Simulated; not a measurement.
# YTe, PBE: a self-consistent calculation at fixed positions

Program: an electronic-structure code (development build), plane waves with its own PAW datasets. The cell matches entry 9008769 of the Crystallography Open Database, at 0.977 times its volume per atom.

## Input

Lengths are in Å, energies in eV and positions fractional. Keys for the starting density, mixing and convergence are left out.

```yaml
crystal:
  lattice:
    - [0.0, 3.024232, 3.024232]
    - [3.024232, 0.0, 3.024232]
    - [3.024232, 3.024232, 0.0]
  atoms:
    - { symbol: "Y", position: [0.0, 0.0, 0.0] }
    - { symbol: Te, position: [0.5, 0.5, 0.5] }
kpoints:
  mp_grid: { grid: [5, 5, 5], shift: [0.0, 0.0, 0.0] }
magnetization:
  spin_polarized: false
scf:
  occupations: { method: fermi_dirac }
  lower_state_search: "off"
hamiltonian:
  pseudopotentials: { kind: paw }
  xc: pbe
basis:
  ecutwfc: 420
```

## Result

- Free energy: -10831.2640 eV per cell, -5415.6320 eV per atom (its zero depends on the PAW datasets)
- Energy extrapolated to zero smearing: -10831.2426 eV per cell
- Valence electrons: 27
- k-points at the start of the run: 10
- Spin: not polarised

Electrons near each atom are the smooth valence density's integral over a sphere (radii in Å: Y 1.40, Te 1.40). The spheres may overlap, only waves up to 11 Å⁻¹ are summed, and the values aren't ionic charges.

| Atom | Electrons |
|---|---|
| Y 1 | 8.93 |
| Te 2 | 14.33 |

Long-wave Fourier components of the smooth valence density, as its integral over the cell times exp(-iG·r), in electrons:

| h k l | d, Å | Re | Im |
|---|---|---|---|
| 0 0 1 | 3.492 | -4.50 | 0.00 |
| 0 1 0 | 3.492 | -4.50 | 0.00 |
| 1 0 0 | 3.492 | -4.50 | 0.00 |
| 1 1 1 | 3.492 | -4.50 | 0.00 |
| 0 1 1 | 3.024 | 14.7 | 0.00 |
| 1 0 1 | 3.024 | 14.7 | 0.00 |
| 1 1 0 | 3.024 | 14.7 | 0.00 |
| 0 1 -1 | 2.139 | 9.76 | 0.00 |
| 1 0 -1 | 2.139 | 9.76 | 0.00 |
| 1 1 2 | 2.139 | 9.76 | 0.00 |
| 1 2 1 | 2.139 | 9.76 | 0.00 |
| 1 -1 0 | 2.139 | 9.76 | 0.00 |
| 2 1 1 | 2.139 | 9.76 | 0.00 |
| 0 1 2 | 1.824 | -2.88 | 0.00 |

This state isn't known to be the ground state.
